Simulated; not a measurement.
# Na6P2S8, r2SCAN: a self-consistent calculation at fixed positions

Program: an electronic-structure code (development build), plane waves with its own PAW datasets. The cell is strained, with displaced atoms. It was generated, and needn't be a real material.

## Input

Lengths are in Å, energies in eV and positions fractional. Keys for the starting density, mixing and convergence are left out.

```yaml
crystal:
  lattice:
    - [7.08958, 0.019247, -0.003387]
    - [0.019247, 7.054774, 0.014385]
    - [-0.003447, 0.014642, 7.225903]
  atoms:
    - { symbol: Na, position: [0.997381, 0.523104, 0.457686] }
    - { symbol: Na, position: [0.509036, 0.010936, 0.562592] }
    - { symbol: Na, position: [0.499678, 0.003222, 0.092836] }
    - { symbol: Na, position: [0.995867, 0.514561, 0.973198] }
    - { symbol: Na, position: [0.005193, 0.000969, 0.008301] }
    - { symbol: Na, position: [0.504324, 0.472881, 0.508194] }
    - { symbol: P, position: [0.995316, 0.989631, 0.509424] }
    - { symbol: P, position: [0.49679, 0.513435, 0.037856] }
    - { symbol: S, position: [0.317711, 0.324896, 0.191052] }
    - { symbol: S, position: [0.327147, 0.699475, 0.822647] }
    - { symbol: S, position: [0.666502, 0.64225, 0.15508] }
    - { symbol: S, position: [0.659482, 0.330451, 0.845319] }
    - { symbol: S, position: [0.80827, 0.155106, 0.318873] }
    - { symbol: S, position: [0.85939, 0.796602, 0.681997] }
    - { symbol: S, position: [0.157443, 0.88047, 0.346694] }
    - { symbol: S, position: [0.174763, 0.197132, 0.67239] }
kpoints:
  mp_grid: { grid: [3, 3, 3], shift: [0.5, 0.0, 0.5] }
magnetization:
  spin_polarized: false
scf:
  occupations: { method: gaussian, width: 0.0128 }
  lower_state_search: "off"
hamiltonian:
  pseudopotentials: { kind: paw }
  xc: r2scan
basis:
  ecutwfc: 500
```

## Result

- Free energy: -17709.5828 eV per cell, -1106.8489 eV per atom (its zero depends on the PAW datasets)
- Energy extrapolated to zero smearing: -17709.5828 eV per cell
- Valence electrons: 112
- k-points at the start of the run: 14
- Spin: not polarised

Electrons near each atom are the smooth valence density's integral over a sphere (radii in Å: Na 1.40, P 1.39, S 1.32). The spheres may overlap, only waves up to 11 Å⁻¹ are summed, and the values aren't ionic charges.

| Atom | Electrons |
|---|---|
| Na 1 | 8.22 |
| Na 2 | 8.20 |
| Na 3 | 8.23 |
| Na 4 | 8.21 |
| Na 5 | 8.20 |
| Na 6 | 8.20 |
| P 7 | 5.49 |
| P 8 | 5.57 |
| S 9 | 5.37 |
| S 10 | 5.22 |
| S 11 | 5.89 |
| S 12 | 5.32 |
| S 13 | 5.32 |
| S 14 | 5.42 |
| S 15 | 5.78 |
| S 16 | 5.26 |

Long-wave Fourier components of the smooth valence density, as its integral over the cell times exp(-iG·r), in electrons:

| h k l | d, Å | Re | Im |
|---|---|---|---|
| 0 0 1 | 7.226 | -0.37 | -2.51 |
| 1 0 0 | 7.090 | 0.40 | 0.16 |
| 0 1 0 | 7.055 | 0.39 | -0.73 |
| 1 0 -1 | 5.063 | 0.43 | -0.39 |
| 0 1 1 | 5.058 | -2.57 | -0.34 |
| 1 0 1 | 5.058 | 2.01 | 2.29 |
| 0 1 -1 | 5.038 | 1.77 | 3.35 |
| 1 1 0 | 5.014 | -1.15 | 2.87 |
| 1 -1 0 | 4.987 | -0.05 | -6.95 |
| 1 1 1 | 4.124 | 0.83 | -3.49 |
| 1 1 -1 | 4.115 | 1.45 | -4.56 |
| 1 -1 -1 | 4.111 | -0.82 | 2.34 |
| 1 -1 1 | 4.098 | 0.39 | 1.96 |
| 0 0 2 | 3.613 | 24.1 | -7.41 |

This state isn't known to be the ground state.
